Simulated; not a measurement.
# Mn4Pu2, r2SCAN: a self-consistent calculation at fixed positions

Program: an electronic-structure code (development build), plane waves with its own PAW datasets. The cell matches entry 1522811 of the Crystallography Open Database, at 1.022 times its volume per atom.

## Input

Lengths are in Å, energies in eV and positions fractional. Keys for the starting density, mixing and convergence are left out.

```yaml
crystal:
  lattice:
    - [0.0, 3.671709, 3.671709]
    - [3.671709, 0.0, 3.671709]
    - [3.671709, 3.671709, 0.0]
  atoms:
    - { symbol: Mn, position: [0.625, 0.625, 0.625] }
    - { symbol: Mn, position: [0.125, 0.625, 0.625] }
    - { symbol: Mn, position: [0.625, 0.625, 0.125] }
    - { symbol: Mn, position: [0.625, 0.125, 0.625] }
    - { symbol: Pu, position: [0.0, 0.0, 0.0] }
    - { symbol: Pu, position: [0.25, 0.25, 0.25] }
kpoints:
  mp_grid: { grid: [4, 4, 4], shift: [0.0, 0.0, 0.0] }
magnetization:
  spin_polarized: false
scf:
  occupations: { method: fermi_dirac }
  lower_state_search: standard
hamiltonian:
  pseudopotentials: { kind: paw }
  xc: r2scan
basis:
  ecutwfc: 500
```

## Result

- Free energy: -45765.1331 eV per cell, -7627.5222 eV per atom (its zero depends on the PAW datasets)
- Energy extrapolated to zero smearing: -45764.8082 eV per cell
- Valence electrons: 92
- k-points at the start of the run: 8
- Spin: not polarised

Electrons near each atom are the smooth valence density's integral over a sphere (radii in Å: Mn 1.40, Pu 1.40). The spheres may overlap, only waves up to 11 Å⁻¹ are summed, and the values aren't ionic charges.

| Atom | Electrons |
|---|---|
| Mn 1 | 14.67 |
| Mn 2 | 14.67 |
| Mn 3 | 14.67 |
| Mn 4 | 14.67 |
| Pu 5 | 13.35 |
| Pu 6 | 13.35 |

Long-wave Fourier components of the smooth valence density, as the integral over the cell of the density times exp(-iG·r), in electrons:

| h k l | d, Å | Re | Im |
|---|---|---|---|
| 0 0 1 | 4.240 | -6.89 | 6.89 |
| 0 1 0 | 4.240 | -6.89 | 6.89 |
| 1 0 0 | 4.240 | -6.89 | 6.89 |
| 1 1 1 | 4.240 | -6.89 | -6.89 |
| 0 1 -1 | 2.596 | 11.7 | 0.00 |
| 1 0 -1 | 2.596 | 11.7 | 0.00 |
| 1 1 2 | 2.596 | 11.7 | 0.00 |
| 1 2 1 | 2.596 | 11.7 | 0.00 |
| 1 -1 0 | 2.596 | 11.7 | 0.00 |
| 2 1 1 | 2.596 | 11.7 | 0.00 |
| 0 1 2 | 2.214 | 15.9 | 15.9 |
| 0 2 1 | 2.214 | 15.9 | 15.9 |
| 1 0 2 | 2.214 | 15.9 | 15.9 |
| 1 1 -1 | 2.214 | 15.9 | -15.9 |

This state isn't known to be the ground state. Spin polarisation was switched off, and a magnetic state may lie much lower.
